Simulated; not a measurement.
# S4Na2Cr2, a composed functional: a self-consistent calculation at fixed positions

Program: an electronic-structure code (development build), plane waves with its own PAW datasets. The cell is disordered. It was generated, and needn't be a real material.

## Input

Lengths are in Å, energies in eV and positions fractional. Keys for the starting density, mixing and convergence are left out.

```yaml
crystal:
  lattice:
    - [5.084981, -1.198938, 0.59607]
    - [-0.893114, 5.457288, -0.420807]
    - [-0.23438, 0.15335, 5.815839]
  atoms:
    - { symbol: S, position: [0.821087, 0.15357, 0.137226] }
    - { symbol: S, position: [0.196499, 0.097597, 0.91222] }
    - { symbol: S, position: [0.801611, 0.715125, 0.828568] }
    - { symbol: S, position: [0.246967, 0.772882, 0.619534] }
    - { symbol: Na, position: [0.806819, 0.708982, 0.350671] }
    - { symbol: Na, position: [0.287689, 0.60815, 0.054986] }
    - { symbol: Cr, position: [0.199664, 0.288279, 0.481363] }
    - { symbol: Cr, position: [0.695514, 0.224489, 0.727038] }
kpoints:
  mp_grid: { grid: [4, 4, 3], shift: [0.5, 0.5, 0.5] }
magnetization:
  spin_polarized: false
scf:
  occupations: { method: fermi_dirac }
  lower_state_search: "off"
hamiltonian:
  pseudopotentials: { kind: paw }
  xc: { exchange: pbe, correlation: pbe }
basis:
  ecutwfc: 420
```

## Result

- Free energy: -13332.2655 eV per cell, -1666.5332 eV per atom (its zero depends on the PAW datasets)
- Energy extrapolated to zero smearing: -13332.0662 eV per cell
- Valence electrons: 70
- k-points at the start of the run: 24
- Spin: not polarised

Electrons near each atom are the smooth valence density's integral over a sphere (radii in Å: S 1.32, Na 1.40, Cr 1.40). The spheres may overlap, only waves up to 11 Å⁻¹ are summed, and the values aren't ionic charges.

| Atom | Electrons |
|---|---|
| S 1 | 5.21 |
| S 2 | 5.28 |
| S 3 | 5.25 |
| S 4 | 5.22 |
| Na 5 | 8.32 |
| Na 6 | 8.34 |
| Cr 7 | 12.81 |
| Cr 8 | 12.87 |

Long-wave Fourier components of the smooth valence density, as the integral over the cell of the density times exp(-iG·r), in electrons:

| h k l | d, Å | Re | Im |
|---|---|---|---|
| 0 0 1 | 5.808 | -5.27 | 7.96 |
| 0 1 0 | 5.109 | -3.21 | -8.26 |
| 1 0 0 | 4.837 | 5.33 | -0.65 |
| 1 -1 0 | 4.484 | 2.11 | 4.91 |
| 0 1 -1 | 3.871 | -8.53 | 2.39 |
| 1 0 1 | 3.824 | -7.72 | -3.45 |
| 0 1 1 | 3.802 | 10.8 | 12.2 |
| 1 -1 1 | 3.672 | -1.89 | -8.72 |
| 1 0 -1 | 3.619 | 0.80 | 6.07 |
| 1 -1 -1 | 3.438 | -14.7 | 14.6 |
| 1 1 0 | 2.983 | -0.76 | 6.32 |
| 0 0 2 | 2.904 | 2.93 | 0.81 |
| 1 -2 0 | 2.739 | -7.38 | -8.85 |
| 1 1 1 | 2.680 | 13.1 | 11.7 |

This state isn't known to be the ground state. Spin polarisation was switched off, and a magnetic state may lie much lower.
